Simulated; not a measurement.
# Ce2In6, r2SCAN: a self-consistent calculation at fixed positions

Program: an electronic-structure code (development build), plane waves with its own PAW datasets. The cell is strained, with displaced atoms. It was generated, and needn't be a real material.

## Input

Lengths are in Å, energies in eV and positions fractional. Keys for the starting density, mixing and convergence are left out.

```yaml
crystal:
  lattice:
    - [9.387613, -0.243244, -0.091002]
    - [-0.121622, 4.553227, -0.100493]
    - [-0.045501, -0.100493, 4.946074]
  atoms:
    - { symbol: Ce, position: [0.003153, 0.992193, 0.998148] }
    - { symbol: Ce, position: [0.513565, 0.001905, 0.995009] }
    - { symbol: In, position: [0.002224, 0.483912, 0.484417] }
    - { symbol: In, position: [0.501991, 0.509017, 0.522501] }
    - { symbol: In, position: [0.253193, 0.002261, 0.526021] }
    - { symbol: In, position: [0.754941, 0.01999, 0.492787] }
    - { symbol: In, position: [0.256608, 0.488084, 0.01382] }
    - { symbol: In, position: [0.76207, 0.479758, 0.985702] }
kpoints:
  mp_grid: { grid: [2, 4, 4], shift: [0.5, 0.0, 0.5] }
magnetization:
  spin_polarized: false
scf:
  occupations: { method: fermi_dirac }
  lower_state_search: standard
hamiltonian:
  pseudopotentials: { kind: paw }
  xc: r2scan
basis:
  ecutwfc: 500
```

## Result

- Free energy: -46854.0148 eV per cell, -5856.7518 eV per atom (its zero depends on the PAW datasets)
- Energy extrapolated to zero smearing: -46853.8082 eV per cell
- Valence electrons: 102
- k-points at the start of the run: 16
- Spin: not polarised

Electrons near each atom are the smooth valence density's integral over a sphere (radii in Å: Ce 1.40, In 1.40). The spheres may overlap, only waves up to 11 Å⁻¹ are summed, and the values aren't ionic charges.

| Atom | Electrons |
|---|---|
| Ce 1 | 9.32 |
| Ce 2 | 9.31 |
| In 3 | 11.46 |
| In 4 | 11.45 |
| In 5 | 11.43 |
| In 6 | 11.46 |
| In 7 | 11.46 |
| In 8 | 11.50 |

Long-wave Fourier components of the smooth valence density, as its integral over the cell times exp(-iG·r), in electrons:

| h k l | d, Å | Re | Im |
|---|---|---|---|
| 1 0 0 | 9.376 | 0.59 | 0.66 |
| 0 0 1 | 4.942 | -4.21 | 2.05 |
| 2 0 0 | 4.688 | -4.62 | 1.23 |
| 0 1 0 | 4.545 | -4.71 | -3.56 |
| 1 0 -1 | 4.409 | -0.06 | 2.82 |
| 1 0 1 | 4.335 | 0.48 | -2.08 |
| 1 -1 0 | 4.178 | -1.71 | 1.65 |
| 1 1 0 | 4.007 | 1.34 | -0.71 |
| 2 0 -1 | 3.437 | -5.77 | 0.80 |
| 0 1 -1 | 3.420 | -5.60 | -0.81 |
| 2 0 1 | 3.367 | -5.95 | 0.02 |
| 2 -1 0 | 3.354 | -6.39 | -4.39 |
| 0 1 1 | 3.276 | -6.12 | 0.85 |
| 1 -1 1 | 3.240 | 3.24 | 0.41 |

This state isn't known to be the ground state.
